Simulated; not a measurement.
# O3TeRb2, PBE: a self-consistent calculation at fixed positions

Program: an electronic-structure code (development build), plane waves with its own PAW datasets. The system is an isolated atom, molecule or cluster in a periodic box.

## Input

Lengths are in Å, energies in eV and positions fractional. Keys for the starting density, mixing and convergence are left out.

```yaml
crystal:
  lattice:
    - [13.646283, 0.0, 0.0]
    - [0.0, 15.445373, 0.0]
    - [0.0, 0.0, 14.608158]
  atoms:
    - { symbol: O, position: [0.47442884, 0.514717532, 0.534151048] }
    - { symbol: Te, position: [0.530053108, 0.409809714, 0.489468629] }
    - { symbol: O, position: [0.599188982, 0.379484509, 0.592201667] }
    - { symbol: O, position: [0.511840337, 0.354124229, 0.374419597] }
    - { symbol: Rb, position: [0.400811018, 0.645875771, 0.625580403] }
    - { symbol: Rb, position: [0.509528296, 0.632831898, 0.389663807] }
kpoints:
  mp_grid: { grid: [1, 1, 1], shift: [0.0, 0.0, 0.0] }
magnetization:
  spin_polarized: false
scf:
  occupations: { method: fermi_dirac }
  lower_state_search: "off"
hamiltonian:
  pseudopotentials: { kind: paw }
  xc: pbe
basis:
  ecutwfc: 420
```

## Result

- Free energy: -15211.8473 eV per cell, -2535.3079 eV per atom (its zero depends on the PAW datasets)
- Energy extrapolated to zero smearing: -15211.7968 eV per cell
- Valence electrons: 52
- k-points at the start of the run: 1
- Spin: not polarised

Electrons near each atom are the smooth valence density's integral over a sphere (radii in Å: O 0.95, Te 1.40, Rb 1.40). The spheres may overlap, only waves up to 11 Å⁻¹ are summed, and the values aren't ionic charges.

| Atom | Electrons |
|---|---|
| O 1 | 5.64 |
| Te 2 | 14.76 |
| O 3 | 5.59 |
| O 4 | 5.52 |
| Rb 5 | 7.44 |
| Rb 6 | 7.43 |

Long-wave Fourier components of the smooth valence density, as its integral over the cell times exp(-iG·r), in electrons:

| h k l | d, Å | Re | Im |
|---|---|---|---|
| 0 1 0 | 15.445 | -38.2 | -4.34 |
| 0 0 1 | 14.608 | -43.3 | -0.13 |
| 1 0 0 | 13.646 | -47.3 | 1.71 |
| 0 1 1 | 10.613 | 30.0 | 5.04 |
| 0 1 -1 | 10.613 | 35.1 | 5.65 |
| 1 1 0 | 10.227 | 42.8 | 2.83 |
| 1 -1 0 | 10.227 | 27.2 | -6.40 |
| 1 0 1 | 9.972 | 41.9 | -0.44 |
| 1 0 -1 | 9.972 | 37.4 | -4.01 |
| 1 1 1 | 8.378 | -35.2 | -0.36 |
| 1 1 -1 | 8.378 | -37.0 | -6.32 |
| 1 -1 1 | 8.378 | -27.2 | 2.82 |
| 1 -1 -1 | 8.378 | -20.6 | 11.8 |
| 0 2 0 | 7.723 | 8.07 | 8.89 |

This state isn't known to be the ground state.
